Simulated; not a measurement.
# ThTi2O6, a composed functional: a self-consistent calculation at fixed positions

Program: an electronic-structure code (development build), plane waves with its own PAW datasets. The cell matches entry 9006639 of the Crystallography Open Database, at 0.997 times its volume per atom.

## Input

Lengths are in Å, energies in eV and positions fractional. Keys for the starting density, mixing and convergence are left out.

```yaml
crystal:
  lattice:
    - [4.90148702, 1.90925255, 0.0]
    - [4.90148702, -1.90925255, 0.0]
    - [3.38570191, 0.0, -6.15346884]
  atoms:
    - { symbol: Th, position: [0.0, 0.0, 0.0] }
    - { symbol: Ti, position: [0.8236, 0.8236, 0.6052] }
    - { symbol: Ti, position: [0.1764, 0.1764, 0.3948] }
    - { symbol: O, position: [0.98, 0.98, 0.685] }
    - { symbol: O, position: [0.02, 0.02, 0.315] }
    - { symbol: O, position: [0.66, 0.66, 0.885] }
    - { symbol: O, position: [0.34, 0.34, 0.115] }
    - { symbol: O, position: [0.283, 0.283, 0.59] }
    - { symbol: O, position: [0.717, 0.717, 0.41] }
kpoints:
  mp_grid: { grid: [5, 5, 3], shift: [0.0, 0.0, 0.0] }
magnetization:
  spin_polarized: false
scf:
  occupations: { method: tetrahedron }
  lower_state_search: "off"
hamiltonian:
  pseudopotentials: { kind: paw }
  xc: { exchange: { pbe: 0.2, rpbe: 0.8 }, correlation: lda }
basis:
  ecutwfc: 420
```

## Result

- Free energy: -21882.8444 eV per cell, -2431.4272 eV per atom (its zero depends on the PAW datasets)
- Valence electrons: 72
- k-points at the start of the run: 24
- Spin: not polarised

Electrons near each atom are the smooth valence density's integral over a sphere (radii in Å: Th 1.40, Ti 1.40, O 0.95). The spheres may overlap, only waves up to 11 Å⁻¹ are summed, and the values aren't ionic charges.

| Atom | Electrons |
|---|---|
| Th 1 | 8.63 |
| Ti 2 | 12.07 |
| Ti 3 | 12.07 |
| O 4 | 5.82 |
| O 5 | 5.82 |
| O 6 | 5.82 |
| O 7 | 5.82 |
| O 8 | 5.80 |
| O 9 | 5.80 |

Long-wave Fourier components of the smooth valence density, as its integral over the cell times exp(-iG·r), in electrons:

| h k l | d, Å | Re | Im |
|---|---|---|---|
| 0 0 1 | 6.154 | -13.0 | 0.00 |
| 1 1 1 | 4.759 | 9.37 | 0.00 |
| 1 1 0 | 4.294 | -8.10 | 0.00 |
| 0 1 0 | 3.489 | 14.6 | 0.00 |
| 1 0 0 | 3.489 | 14.6 | 0.00 |
| 1 1 2 | 3.392 | 17.9 | 0.00 |
| 0 1 1 | 3.328 | -16.7 | 0.00 |
| 1 0 1 | 3.328 | -16.7 | 0.00 |
| 0 0 2 | 3.077 | 6.41 | 0.00 |
| 1 1 -1 | 2.922 | 16.5 | 0.00 |
| 0 1 -1 | 2.808 | 2.00 | 0.00 |
| 1 0 -1 | 2.808 | 2.00 | 0.00 |
| 0 1 2 | 2.571 | -5.05 | 0.00 |
| 1 0 2 | 2.571 | -5.05 | 0.00 |

This state isn't known to be the ground state.
